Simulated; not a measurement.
# O4S2Sc4, PBE: a self-consistent calculation at fixed positions

Program: an electronic-structure code (development build), plane waves with its own PAW datasets. The cell matches entry 1537470 of the Crystallography Open Database, at 1.042 times its volume per atom.

## Input

Lengths are in Å, energies in eV and positions fractional. Keys for the starting density, mixing and convergence are left out.

```yaml
crystal:
  lattice:
    - [1.784316, 3.090523, 0.0]
    - [-1.784316, 3.090523, 0.0]
    - [0.0, 0.0, 12.693403]
  atoms:
    - { symbol: O, position: [0.3333, 0.3334, 0.0661] }
    - { symbol: O, position: [0.6666, 0.6667, 0.5661] }
    - { symbol: O, position: [0.3333, 0.3334, 0.4339] }
    - { symbol: O, position: [0.6667, 0.6667, 0.9339] }
    - { symbol: S, position: [0.0, 0.0, 0.25] }
    - { symbol: S, position: [0.0, 0.0, 0.75] }
    - { symbol: Sc, position: [0.3333, 0.3334, 0.89298] }
    - { symbol: Sc, position: [0.6666, 0.6667, 0.39298] }
    - { symbol: Sc, position: [0.3333, 0.3334, 0.60702] }
    - { symbol: Sc, position: [0.6667, 0.6667, 0.10702] }
kpoints:
  mp_grid: { grid: [6, 6, 2], shift: [0.0, 0.0, 0.5] }
magnetization:
  spin_polarized: false
scf:
  occupations: { method: fermi_dirac }
  lower_state_search: "off"
hamiltonian:
  pseudopotentials: { kind: paw }
  xc: pbe
basis:
  ecutwfc: 420
```

## Result

- Free energy: -12637.5371 eV per cell, -1263.7537 eV per atom (its zero depends on the PAW datasets)
- Energy extrapolated to zero smearing: -12637.5370 eV per cell
- Valence electrons: 80
- k-points at the start of the run: 21
- Spin: not polarised

Electrons near each atom are the smooth valence density's integral over a sphere (radii in Å: O 0.95, S 1.32, Sc 1.40). The spheres may overlap, only waves up to 11 Å⁻¹ are summed, and the values aren't ionic charges.

| Atom | Electrons |
|---|---|
| O 1 | 5.73 |
| O 2 | 5.73 |
| O 3 | 5.73 |
| O 4 | 5.73 |
| S 5 | 5.44 |
| S 6 | 5.44 |
| Sc 7 | 9.76 |
| Sc 8 | 9.76 |
| Sc 9 | 9.76 |
| Sc 10 | 9.76 |

Long-wave Fourier components of the smooth valence density, as its integral over the cell times exp(-iG·r), in electrons:

| h k l | d, Å | Re | Im |
|---|---|---|---|
| 0 0 2 | 6.347 | 13.5 | 0.00 |
| 0 0 4 | 3.173 | -19.4 | 0.00 |
| 0 1 0 | 3.091 | -16.6 | 0.01 |
| 1 0 0 | 3.091 | -16.6 | 0.00 |
| 1 1 0 | 3.091 | -16.6 | 0.00 |
| 0 1 1 | 3.003 | 7.20 | 0.00 |
| 0 1 -1 | 3.003 | -7.20 | 0.00 |
| 1 0 1 | 3.003 | 7.20 | 0.00 |
| 1 0 -1 | 3.003 | -7.20 | 0.00 |
| 1 1 1 | 3.003 | -7.20 | 0.00 |
| 1 1 -1 | 3.003 | 7.20 | 0.00 |
| 0 1 2 | 2.779 | -13.2 | 0.00 |
| 0 1 -2 | 2.779 | -13.2 | 0.00 |
| 1 0 2 | 2.779 | -13.2 | 0.00 |

This state isn't known to be the ground state.
